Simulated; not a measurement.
# Cu6P2S8, PBE: a self-consistent calculation at fixed positions

Program: an electronic-structure code (development build), plane waves with its own PAW datasets. The cell is strained, with displaced atoms. It was generated, and needn't be a real material.

## Input

Lengths are in Å, energies in eV and positions fractional. Keys for the starting density, mixing and convergence are left out.

```yaml
crystal:
  lattice:
    - [7.284834, 0.051407, -0.013111]
    - [0.04475, 6.27261, -0.00164]
    - [-0.010938, -0.001571, 5.939257]
  atoms:
    - { symbol: Cu, position: [0.742051, 0.162064, 0.070792] }
    - { symbol: Cu, position: [0.754657, 0.805518, 0.597912] }
    - { symbol: Cu, position: [0.250116, 0.18565, 0.081364] }
    - { symbol: Cu, position: [0.235977, 0.809202, 0.569751] }
    - { symbol: P, position: [0.005955, 0.316409, 0.583592] }
    - { symbol: P, position: [0.480508, 0.668499, 0.094804] }
    - { symbol: Cu, position: [0.003114, 0.654488, 0.112666] }
    - { symbol: Cu, position: [0.495303, 0.354791, 0.589082] }
    - { symbol: S, position: [0.997143, 0.314081, 0.257436] }
    - { symbol: S, position: [0.50512, 0.690023, 0.74831] }
    - { symbol: S, position: [0.98776, 0.620914, 0.703784] }
    - { symbol: S, position: [0.492071, 0.380478, 0.214425] }
    - { symbol: S, position: [0.735172, 0.82581, 0.201986] }
    - { symbol: S, position: [0.780213, 0.165247, 0.695453] }
    - { symbol: S, position: [0.27199, 0.821738, 0.194559] }
    - { symbol: S, position: [0.229053, 0.178432, 0.719607] }
kpoints:
  mp_grid: { grid: [3, 3, 3], shift: [0.5, 0.0, 0.5] }
magnetization:
  spin_polarized: false
scf:
  occupations: { method: gaussian, width: 0.0419 }
  lower_state_search: "off"
hamiltonian:
  pseudopotentials: { kind: paw }
  xc: pbe
basis:
  ecutwfc: 420
```

## Result

- Free energy: -48481.7653 eV per cell, -3030.1103 eV per atom (its zero depends on the PAW datasets)
- Energy extrapolated to zero smearing: -48481.7653 eV per cell
- Valence electrons: 172
- k-points at the start of the run: 14
- Spin: not polarised

Electrons near each atom are the smooth valence density's integral over a sphere (radii in Å: Cu 1.40, P 1.39, S 1.32). The spheres may overlap, only waves up to 11 Å⁻¹ are summed, and the values aren't ionic charges.

| Atom | Electrons |
|---|---|
| Cu 1 | 18.72 |
| Cu 2 | 18.97 |
| Cu 3 | 18.88 |
| Cu 4 | 18.65 |
| P 5 | 5.91 |
| P 6 | 5.86 |
| Cu 7 | 18.68 |
| Cu 8 | 18.64 |
| S 9 | 5.77 |
| S 10 | 5.69 |
| S 11 | 5.71 |
| S 12 | 5.76 |
| S 13 | 5.52 |
| S 14 | 5.64 |
| S 15 | 5.83 |
| S 16 | 5.70 |

Long-wave Fourier components of the smooth valence density, as the integral over the cell of the density times exp(-iG·r), in electrons:

| h k l | d, Å | Re | Im |
|---|---|---|---|
| 1 0 0 | 7.284 | 1.70 | -1.07 |
| 0 1 0 | 6.272 | 2.55 | 2.48 |
| 0 0 1 | 5.939 | -0.83 | -0.76 |
| 1 1 0 | 4.787 | -0.41 | 22.9 |
| 1 -1 0 | 4.720 | 3.31 | -17.2 |
| 1 0 -1 | 4.611 | 20.2 | 14.3 |
| 1 0 1 | 4.595 | 12.3 | -12.3 |
| 0 1 -1 | 4.314 | 14.8 | -24.0 |
| 0 1 1 | 4.311 | -4.42 | -23.6 |
| 1 1 -1 | 3.732 | -15.9 | -5.69 |
| 1 1 1 | 3.722 | -12.4 | 8.09 |
| 1 -1 -1 | 3.699 | -10.4 | -7.01 |
| 1 -1 1 | 3.692 | -13.3 | 14.8 |
| 2 0 0 | 3.642 | -26.2 | -1.20 |

This state isn't known to be the ground state.
